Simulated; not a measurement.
# H3Al6C, r2SCAN: a self-consistent calculation at fixed positions

Program: an electronic-structure code (development build), plane waves with its own PAW datasets. The cell is a crystal's, with a point defect. It was generated, and needn't be a real material.

## Input

Lengths are in Å, energies in eV and positions fractional. Keys for the starting density, mixing and convergence are left out.

```yaml
crystal:
  lattice:
    - [4.567911, 0.027852, 0.039212]
    - [-2.259835, 3.804068, 0.037548]
    - [0.054621, 0.09193, 6.288521]
  atoms:
    - { symbol: H, position: [0.48514, 0.456158, 0.167934] }
    - { symbol: H, position: [0.016751, 0.491325, 0.834904] }
    - { symbol: H, position: [0.478911, 0.968173, 0.484399] }
    - { symbol: Al, position: [0.831232, 0.142117, 0.161939] }
    - { symbol: Al, position: [0.646588, 0.833405, 0.834004] }
    - { symbol: Al, position: [0.831567, 0.695132, 0.496467] }
    - { symbol: Al, position: [0.159297, 0.855409, 0.177744] }
    - { symbol: Al, position: [0.325598, 0.157298, 0.839533] }
    - { symbol: Al, position: [0.197423, 0.330666, 0.499478] }
    - { symbol: C, position: [0.202765, 0.662158, 0.724034] }
kpoints:
  mp_grid: { grid: [5, 5, 3], shift: [0.5, 0.0, 0.5] }
magnetization:
  spin_polarized: false
scf:
  occupations: { method: fermi_dirac, width: 0.0275 }
  lower_state_search: "off"
hamiltonian:
  pseudopotentials: { kind: paw }
  xc: r2scan
basis:
  ecutwfc: 500
```

## Result

- Free energy: -3534.0951 eV per cell, -353.4095 eV per atom (its zero depends on the PAW datasets)
- Energy extrapolated to zero smearing: -3534.0914 eV per cell
- Valence electrons: 25
- k-points at the start of the run: 38
- Spin: not polarised

Electrons near each atom are the smooth valence density's integral over a sphere (radii in Å: H 0.66, Al 1.40, C 1.06). The spheres may overlap, only waves up to 11 Å⁻¹ are summed, and the values aren't ionic charges.

| Atom | Electrons |
|---|---|
| H 1 | 0.55 |
| H 2 | 0.95 |
| H 3 | 0.54 |
| Al 4 | 2.29 |
| Al 5 | 2.68 |
| Al 6 | 2.45 |
| Al 7 | 2.42 |
| Al 8 | 2.50 |
| Al 9 | 2.52 |
| C 10 | 4.20 |

Long-wave Fourier components of the smooth valence density, as its integral over the cell times exp(-iG·r), in electrons:

| h k l | d, Å | Re | Im |
|---|---|---|---|
| 0 0 1 | 6.286 | -0.59 | 3.28 |
| 1 0 0 | 3.940 | 0.98 | -3.30 |
| 1 -1 0 | 3.899 | -1.82 | 0.80 |
| 0 1 0 | 3.817 | -0.59 | 2.57 |
| 1 0 1 | 3.384 | 2.49 | 1.10 |
| 1 -1 -1 | 3.314 | 1.20 | 2.61 |
| 1 -1 1 | 3.312 | -0.83 | -2.81 |
| 0 1 1 | 3.306 | -2.02 | -2.35 |
| 1 0 -1 | 3.295 | -2.66 | -0.18 |
| 0 1 -1 | 3.220 | 2.57 | 0.87 |
| 0 0 2 | 3.143 | -2.43 | -0.63 |
| 1 0 2 | 2.494 | -1.65 | 2.29 |
| 0 1 2 | 2.462 | 2.35 | -1.00 |
| 1 -1 -2 | 2.447 | 1.29 | 0.05 |

This state isn't known to be the ground state.
